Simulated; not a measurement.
# K2OsCl6, PBEsol: a self-consistent calculation at fixed positions

Program: an electronic-structure code (development build), plane waves with its own PAW datasets. The cell is a slab in vacuum. It was generated, and needn't be a real material.

## Input

Lengths are in Å, energies in eV and positions fractional. Keys for the starting density, mixing and convergence are left out.

```yaml
crystal:
  lattice:
    - [7.06647, 0.0, 0.0]
    - [3.387138, 5.907259, 0.0]
    - [0.0, 0.0, 21.12918937]
  atoms:
    - { symbol: K, position: [0.400075, 0.360899, 0.46406576] }
    - { symbol: K, position: [0.090336, 0.005329, 0.59262151] }
    - { symbol: Os, position: [0.044972, 0.042863, 0.40228709] }
    - { symbol: Cl, position: [0.902942, 0.333644, 0.46153421] }
    - { symbol: Cl, position: [0.392937, 0.839637, 0.4643084] }
    - { symbol: Cl, position: [0.581274, 0.021203, 0.59771292] }
    - { symbol: Cl, position: [0.100867, 0.501804, 0.5937231] }
    - { symbol: Cl, position: [0.594061, 0.491493, 0.5938792] }
    - { symbol: Cl, position: [0.889162, 0.878556, 0.46671782] }
kpoints:
  mp_grid: { grid: [3, 3, 1], shift: [0.0, 0.5, 0.0] }
magnetization:
  spin_polarized: false
scf:
  occupations: { method: gaussian, width: 0.0389 }
  lower_state_search: "off"
hamiltonian:
  pseudopotentials: { kind: paw }
  xc: pbesol
efield:
  axis: 3
  dipole_correction: true
basis:
  ecutwfc: 420
```

## Result

- Free energy: -20649.3636 eV per cell, -2294.3737 eV per atom (its zero depends on the PAW datasets)
- Energy extrapolated to zero smearing: -20649.3544 eV per cell
- Valence electrons: 76
- k-points at the start of the run: 5
- Spin: not polarised

Electrons near each atom are the smooth valence density's integral over a sphere (radii in Å: K 1.40, Os 1.40, Cl 1.28). The spheres may overlap, only waves up to 11 Å⁻¹ are summed, and the values aren't ionic charges.

| Atom | Electrons |
|---|---|
| K 1 | 7.79 |
| K 2 | 7.78 |
| Os 3 | 14.73 |
| Cl 4 | 6.32 |
| Cl 5 | 6.09 |
| Cl 6 | 5.97 |
| Cl 7 | 6.00 |
| Cl 8 | 5.98 |
| Cl 9 | 6.14 |

Long-wave Fourier components of the smooth valence density, as the integral over the cell of the density times exp(-iG·r), in electrons:

| h k l | d, Å | Re | Im |
|---|---|---|---|
| 0 0 1 | 21.129 | -66.3 | 1.00 |
| 0 0 2 | 10.565 | 41.2 | 0.09 |
| 0 0 3 | 7.043 | -11.4 | -4.14 |
| 1 0 0 | 6.130 | 12.7 | -5.85 |
| 1 1 0 | 5.998 | 15.5 | -5.68 |
| 0 1 0 | 5.907 | 14.1 | -6.46 |
| 1 0 1 | 5.888 | -11.9 | -1.93 |
| 1 0 -1 | 5.888 | -8.52 | 11.9 |
| 1 1 1 | 5.770 | -17.1 | -1.96 |
| 1 1 -1 | 5.770 | -8.93 | 10.7 |
| 0 1 1 | 5.689 | -13.2 | -1.09 |
| 0 1 -1 | 5.689 | -9.59 | 12.0 |
| 1 0 2 | 5.302 | 6.40 | 7.83 |
| 1 0 -2 | 5.302 | 1.14 | -13.4 |

This state isn't known to be the ground state.
